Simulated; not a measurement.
# Ag3Cd3Se6Zr2, r2SCAN: a self-consistent calculation at fixed positions

Program: an electronic-structure code (development build), plane waves with its own PAW datasets. The cell is a stack of two films. It was generated, and needn't be a real material.

## Input

Lengths are in Å, energies in eV and positions fractional. Keys for the starting density, mixing and convergence are left out.

```yaml
crystal:
  lattice:
    - [3.60582, 0.028467, 0.009235]
    - [-0.040573, -5.111469, 0.035803]
    - [0.04477, -0.121778, 17.215556]
  atoms:
    - { symbol: Ag, position: [0.095329, 0.975739, 0.051017] }
    - { symbol: Ag, position: [0.013134, 0.572886, 0.190625] }
    - { symbol: Ag, position: [0.056567, 0.049114, 0.292715] }
    - { symbol: Cd, position: [0.486968, 0.569577, 0.056913] }
    - { symbol: Cd, position: [0.527358, 0.977416, 0.178135] }
    - { symbol: Cd, position: [0.536915, 0.516748, 0.295768] }
    - { symbol: Se, position: [0.33767, 0.56623, 0.471863] }
    - { symbol: Se, position: [0.890905, 0.607302, 0.88442] }
    - { symbol: Se, position: [0.340707, 0.095882, 0.48129] }
    - { symbol: Se, position: [0.791737, 0.0173, 0.865155] }
    - { symbol: Zr, position: [0.885558, 0.290448, 0.574973] }
    - { symbol: Zr, position: [0.372296, 0.827348, 0.770404] }
    - { symbol: Se, position: [0.291875, 0.300316, 0.713005] }
    - { symbol: Se, position: [0.872321, 0.828977, 0.637569] }
kpoints:
  mp_grid: { grid: [5, 4, 1], shift: [0.0, 0.0, 0.0] }
magnetization:
  spin_polarized: false
scf:
  occupations: { method: fermi_dirac, width: 0.0511 }
  lower_state_search: "off"
hamiltonian:
  pseudopotentials: { kind: paw }
  xc: r2scan
basis:
  ecutwfc: 500
```

## Result

- Free energy: -88880.7021 eV per cell, -6348.6216 eV per atom (its zero depends on the PAW datasets)
- Energy extrapolated to zero smearing: -88880.6789 eV per cell
- Valence electrons: 237
- k-points at the start of the run: 11
- Spin: not polarised

Electrons near each atom are the smooth valence density's integral over a sphere (radii in Å: Ag 1.40, Cd 1.40, Se 1.40, Zr 1.40). The spheres may overlap, only waves up to 11 Å⁻¹ are summed, and the values aren't ionic charges.

| Atom | Electrons |
|---|---|
| Ag 1 | 18.03 |
| Ag 2 | 18.22 |
| Ag 3 | 18.01 |
| Cd 4 | 18.73 |
| Cd 5 | 18.86 |
| Cd 6 | 18.77 |
| Se 7 | 15.09 |
| Se 8 | 15.25 |
| Se 9 | 15.24 |
| Se 10 | 15.42 |
| Zr 11 | 10.00 |
| Zr 12 | 10.02 |
| Se 13 | 15.15 |
| Se 14 | 15.16 |

Long-wave Fourier components of the smooth valence density, as its integral over the cell times exp(-iG·r), in electrons:

| h k l | d, Å | Re | Im |
|---|---|---|---|
| 0 0 1 | 17.214 | 9.32 | -23.0 |
| 0 0 2 | 8.607 | -18.7 | -19.7 |
| 0 0 3 | 5.738 | -18.0 | 9.55 |
| 0 1 0 | 5.111 | 7.34 | 19.4 |
| 0 1 1 | 4.918 | 9.12 | 32.8 |
| 0 1 -1 | 4.880 | 0.62 | 16.9 |
| 0 1 2 | 4.422 | 1.10 | -4.83 |
| 0 1 -2 | 4.367 | -8.24 | 4.55 |
| 0 0 4 | 4.303 | 14.3 | -10.9 |
| 0 1 3 | 3.844 | -6.91 | -6.30 |
| 0 1 -3 | 3.790 | -5.04 | -6.09 |
| 1 0 0 | 3.605 | 0.15 | -14.0 |
| 1 0 1 | 3.533 | -4.22 | 31.9 |
| 1 0 -1 | 3.525 | 20.1 | 4.01 |

This state isn't known to be the ground state.
